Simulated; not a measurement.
# Na4Ag2Sb, r2SCAN: a self-consistent calculation at fixed positions

Program: an electronic-structure code (development build), plane waves with its own PAW datasets. The cell is a crystal's, with a point defect. It was generated, and needn't be a real material.

## Input

Lengths are in Å, energies in eV and positions fractional. Keys for the starting density, mixing and convergence are left out.

```yaml
crystal:
  lattice:
    - [4.652907, 3.958263, -0.000527]
    - [4.652321, -3.957573, -0.000161]
    - [0.000427, 0.000267, -5.78228]
  atoms:
    - { symbol: Na, position: [0.651616, 0.982996, 0.750254] }
    - { symbol: Na, position: [0.330312, 0.036841, 0.243548] }
    - { symbol: Na, position: [0.975447, 0.672703, 0.248983] }
    - { symbol: Na, position: [0.045784, 0.348223, 0.755482] }
    - { symbol: Ag, position: [0.502802, 0.495763, 0.990892] }
    - { symbol: Ag, position: [0.49911, 0.510273, 0.497619] }
    - { symbol: Sb, position: [0.788377, 0.220132, 0.243487] }
kpoints:
  mp_grid: { grid: [3, 3, 3], shift: [0.0, 0.0, 0.0] }
magnetization:
  spin_polarized: false
scf:
  occupations: { method: fermi_dirac }
  lower_state_search: "off"
hamiltonian:
  pseudopotentials: { kind: paw }
  xc: r2scan
basis:
  ecutwfc: 500
```

## Result

- Free energy: -27662.2956 eV per cell, -3951.7565 eV per atom (its zero depends on the PAW datasets)
- Energy extrapolated to zero smearing: -27662.2242 eV per cell
- Valence electrons: 89
- k-points at the start of the run: 14
- Spin: not polarised

Electrons near each atom are the smooth valence density's integral over a sphere (radii in Å: Na 1.40, Ag 1.40, Sb 1.40). The spheres may overlap, only waves up to 11 Å⁻¹ are summed, and the values aren't ionic charges.

| Atom | Electrons |
|---|---|
| Na 1 | 8.18 |
| Na 2 | 8.21 |
| Na 3 | 8.21 |
| Na 4 | 8.19 |
| Ag 5 | 18.03 |
| Ag 6 | 18.00 |
| Sb 7 | 13.17 |

Long-wave Fourier components of the smooth valence density, as its integral over the cell times exp(-iG·r), in electrons:

| h k l | d, Å | Re | Im |
|---|---|---|---|
| 1 0 0 | 6.030 | -23.9 | 11.2 |
| 0 1 0 | 6.029 | -24.2 | -12.5 |
| 0 0 1 | 5.782 | 1.16 | -12.1 |
| 1 1 0 | 4.653 | 23.0 | 0.04 |
| 1 0 1 | 4.174 | 1.92 | -3.87 |
| 0 1 1 | 4.173 | -0.69 | -5.58 |
| 0 1 -1 | 4.173 | 1.13 | 1.41 |
| 1 0 -1 | 4.173 | -1.35 | 4.84 |
| 1 -1 0 | 3.958 | 9.44 | 4.49 |
| 1 1 1 | 3.625 | -1.07 | -10.1 |
| 1 1 -1 | 3.625 | 1.05 | 11.4 |
| 1 -1 1 | 3.266 | -22.1 | 6.21 |
| 1 -1 -1 | 3.266 | 21.0 | -9.11 |
| 2 0 0 | 3.015 | 23.6 | 1.55 |

This state isn't known to be the ground state.
